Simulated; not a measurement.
# CdNi3N, PBE +U: a self-consistent calculation at fixed positions

Program: an electronic-structure code (development build), plane waves with its own PAW datasets. The cell is strained, with displaced atoms. It was generated, and needn't be a real material.

## Input

Lengths are in Å, energies in eV and positions fractional. Keys for the starting density, mixing and convergence are left out.

```yaml
crystal:
  lattice:
    - [3.768386, 0.027567, -0.074388]
    - [0.027567, 3.843588, -0.026594]
    - [-0.074388, -0.026594, 3.886861]
  atoms:
    - { symbol: Cd, position: [0.007507, 0.002383, 0.009953] }
    - { symbol: Ni, position: [0.999534, 0.512875, 0.487284] }
    - { symbol: Ni, position: [0.510336, 0.000435, 0.508283] }
    - { symbol: Ni, position: [0.501607, 0.49081, 0.005092] }
    - { symbol: "N", position: [0.499403, 0.487777, 0.50102] }
kpoints:
  mp_grid: { grid: [5, 5, 5], shift: [0.0, 0.0, 0.5] }
magnetization:
  spin_polarized: true
scf:
  occupations: { method: fermi_dirac, width: 0.0403 }
hamiltonian:
  pseudopotentials: { kind: paw }
  xc: pbe
  hubbard:
    projectors: all-electron-ortho-atomic
    sites:
      - { species: Ni, l: d, u_eff: 2.22 }
      - { species: "N", l: p, u_eff: 0.0 }
    v: [{ species: [Ni, "N"], l: [d, p], v: 0.37, r_cut: 2.248 }]
basis:
  ecutwfc: 420
```

## Result

- Free energy: -26155.0012 eV per cell, -5231.0002 eV per atom (its zero depends on the PAW datasets)
- Energy extrapolated to zero smearing: -26154.9945 eV per cell
- Valence electrons: 79
- k-points at the start of the run: 63
- Spin: collinear, with every site's spin moment under 0.01 μB

Electrons near each atom are the smooth valence density's integral over a sphere (radii in Å: Cd 1.40, Ni 1.38, N 1.02). The spheres may overlap, only waves up to 11 Å⁻¹ are summed, and the values aren't ionic charges.

| Atom | Electrons |
|---|---|
| Cd 1 | 19.02 |
| Ni 2 | 18.30 |
| Ni 3 | 18.20 |
| Ni 4 | 18.12 |
| N 5 | 5.06 |

Long-wave Fourier components of the smooth valence density, as its integral over the cell times exp(-iG·r), in electrons:

| h k l | d, Å | Re | Im |
|---|---|---|---|
| 0 0 1 | 3.884 | -3.39 | -1.86 |
| 0 1 0 | 3.843 | -3.35 | -0.22 |
| 1 0 0 | 3.766 | -3.42 | 0.43 |
| 1 0 -1 | 2.758 | 2.65 | 0.79 |
| 0 1 -1 | 2.750 | 2.46 | -3.06 |
| 0 1 1 | 2.714 | 2.49 | -0.39 |
| 1 1 0 | 2.709 | 2.53 | 1.99 |
| 1 -1 0 | 2.671 | 2.45 | -1.77 |
| 1 0 1 | 2.653 | 2.28 | -3.37 |
| 1 1 -1 | 2.262 | 42.6 | -1.30 |
| 1 -1 -1 | 2.220 | 42.1 | 0.00 |
| 1 1 1 | 2.184 | 41.5 | -2.60 |
| 1 -1 1 | 2.182 | 41.3 | -1.34 |
| 0 0 2 | 1.942 | 41.3 | -1.23 |

This state isn't known to be the ground state.
